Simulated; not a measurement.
# Al2Ge2O8, r2SCAN: a self-consistent calculation at fixed positions

Program: an electronic-structure code (development build), plane waves with its own PAW datasets. The cell is a known structure type with other elements put in, at an estimated volume. It was generated, and needn't be a real material.

## Input

Lengths are in Å, energies in eV and positions fractional. Keys for the starting density, mixing and convergence are left out.

```yaml
crystal:
  lattice:
    - [-3.248376, 3.248376, 2.842311]
    - [3.248376, -3.248376, 2.842311]
    - [3.248376, 3.248376, -2.842311]
  atoms:
    - { symbol: Al, position: [0.875, 0.125, 0.75] }
    - { symbol: Al, position: [0.125, 0.875, 0.25] }
    - { symbol: Ge, position: [0.625, 0.375, 0.25] }
    - { symbol: Ge, position: [0.375, 0.625, 0.75] }
    - { symbol: O, position: [0.2922, 0.2165, 0.0757] }
    - { symbol: O, position: [0.2165, 0.6408, 0.9243] }
    - { symbol: O, position: [0.6408, 0.2165, 0.4243] }
    - { symbol: O, position: [0.2165, 0.2922, 0.5757] }
    - { symbol: O, position: [0.7078, 0.7835, 0.9243] }
    - { symbol: O, position: [0.7835, 0.7078, 0.4243] }
    - { symbol: O, position: [0.3592, 0.7835, 0.5757] }
    - { symbol: O, position: [0.7835, 0.3592, 0.0757] }
kpoints:
  mp_grid: { grid: [4, 4, 4], shift: [0.0, 0.0, 0.0] }
magnetization:
  spin_polarized: false
scf:
  occupations: { method: fermi_dirac, width: 0.0112 }
  lower_state_search: "off"
hamiltonian:
  pseudopotentials: { kind: paw }
  xc: r2scan
basis:
  ecutwfc: 500
```

## Result

- Free energy: -14213.1627 eV per cell, -1184.4302 eV per atom (its zero depends on the PAW datasets)
- Energy extrapolated to zero smearing: -14213.1584 eV per cell
- Valence electrons: 82
- k-points at the start of the run: 13
- Spin: not polarised

Electrons near each atom are the smooth valence density's integral over a sphere (radii in Å: Al 1.40, Ge 1.40, O 0.95). The spheres may overlap, only waves up to 11 Å⁻¹ are summed, and the values aren't ionic charges.

| Atom | Electrons |
|---|---|
| Al 1 | 1.88 |
| Al 2 | 1.88 |
| Ge 3 | 20.81 |
| Ge 4 | 20.81 |
| O 5 | 6.11 |
| O 6 | 6.11 |
| O 7 | 6.11 |
| O 8 | 6.11 |
| O 9 | 6.11 |
| O 10 | 6.11 |
| O 11 | 6.11 |
| O 12 | 6.11 |

Long-wave Fourier components of the smooth valence density, as its integral over the cell times exp(-iG·r), in electrons:

| h k l | d, Å | Re | Im |
|---|---|---|---|
| 0 1 0 | 4.278 | -19.3 | 0.00 |
| 0 1 -1 | 4.278 | 19.3 | 0.00 |
| 1 0 0 | 4.278 | -19.3 | 0.00 |
| 1 0 -1 | 4.278 | -19.3 | 0.00 |
| 1 -1 1 | 3.248 | -28.6 | 0.00 |
| 1 -1 -1 | 3.248 | 28.6 | 0.00 |
| 0 1 1 | 2.587 | -21.6 | 0.00 |
| 0 1 -2 | 2.587 | 21.6 | 0.00 |
| 1 0 1 | 2.587 | 21.6 | 0.00 |
| 1 0 -2 | 2.587 | 21.6 | 0.00 |
| 1 -2 0 | 2.587 | 21.6 | 0.00 |
| 1 -2 1 | 2.587 | 21.6 | 0.00 |
| 2 -1 0 | 2.587 | 21.6 | 0.00 |
| 2 -1 -1 | 2.587 | -21.6 | 0.00 |

This state isn't known to be the ground state.
